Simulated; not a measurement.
# Sc3Ag3Sn3, r2SCAN: a self-consistent calculation at fixed positions

Program: an electronic-structure code (development build), plane waves with its own PAW datasets. The cell is a slab in vacuum. It was generated, and needn't be a real material.

## Input

Lengths are in Å, energies in eV and positions fractional. Keys for the starting density, mixing and convergence are left out.

```yaml
crystal:
  lattice:
    - [8.18537, 0.0, 0.0]
    - [0.677412, -8.129976, 0.0]
    - [0.0, 0.0, 18.83757864]
  atoms:
    - { symbol: Sc, position: [0.756393, 0.250693, 0.49904339] }
    - { symbol: Sc, position: [0.536134, 0.913694, 0.47825229] }
    - { symbol: Sc, position: [0.040289, 0.453068, 0.45155455] }
    - { symbol: Ag, position: [0.479154, 0.569611, 0.54877428] }
    - { symbol: Ag, position: [0.941944, 0.88957, 0.5091297] }
    - { symbol: Ag, position: [0.128836, 0.10888, 0.49892715] }
    - { symbol: Sn, position: [0.722166, 0.606106, 0.45627819] }
    - { symbol: Sn, position: [0.453673, 0.224288, 0.45122572] }
    - { symbol: Sn, position: [0.235677, 0.751615, 0.51090484] }
kpoints:
  mp_grid: { grid: [3, 3, 1], shift: [0.0, 0.5, 0.0] }
magnetization:
  spin_polarized: false
scf:
  occupations: { method: fermi_dirac }
  lower_state_search: "off"
hamiltonian:
  pseudopotentials: { kind: paw }
  xc: r2scan
efield:
  axis: 3
  dipole_correction: true
basis:
  ecutwfc: 500
```

## Result

- Free energy: -47342.6702 eV per cell, -5260.2967 eV per atom (its zero depends on the PAW datasets)
- Energy extrapolated to zero smearing: -47342.5267 eV per cell
- Valence electrons: 132
- k-points at the start of the run: 5
- Spin: not polarised

Electrons near each atom are the smooth valence density's integral over a sphere (radii in Å: Sc 1.40, Ag 1.40, Sn 1.40). The spheres may overlap, only waves up to 11 Å⁻¹ are summed, and the values aren't ionic charges.

| Atom | Electrons |
|---|---|
| Sc 1 | 9.37 |
| Sc 2 | 9.42 |
| Sc 3 | 9.29 |
| Ag 4 | 18.09 |
| Ag 5 | 18.13 |
| Ag 6 | 18.07 |
| Sn 7 | 12.34 |
| Sn 8 | 12.33 |
| Sn 9 | 12.36 |

Long-wave Fourier components of the smooth valence density, as its integral over the cell times exp(-iG·r), in electrons:

| h k l | d, Å | Re | Im |
|---|---|---|---|
| 0 0 1 | 18.838 | -127 | -5.08 |
| 0 0 2 | 9.419 | 114 | 9.03 |
| 1 0 0 | 8.157 | -1.85 | -3.12 |
| 0 1 0 | 8.130 | 2.58 | 8.21 |
| 1 0 1 | 7.485 | 3.80 | 1.72 |
| 1 0 -1 | 7.485 | -2.53 | 4.68 |
| 0 1 1 | 7.465 | -9.67 | -8.54 |
| 0 1 -1 | 7.465 | 1.86 | -7.59 |
| 0 0 3 | 6.279 | -95.7 | -11.2 |
| 1 0 2 | 6.166 | -3.15 | -0.71 |
| 1 0 -2 | 6.166 | 8.51 | -6.08 |
| 0 1 2 | 6.154 | 18.1 | 8.54 |
| 0 1 -2 | 6.154 | -3.06 | 6.73 |
| 1 1 0 | 6.013 | 18.3 | -9.74 |

This state isn't known to be the ground state.
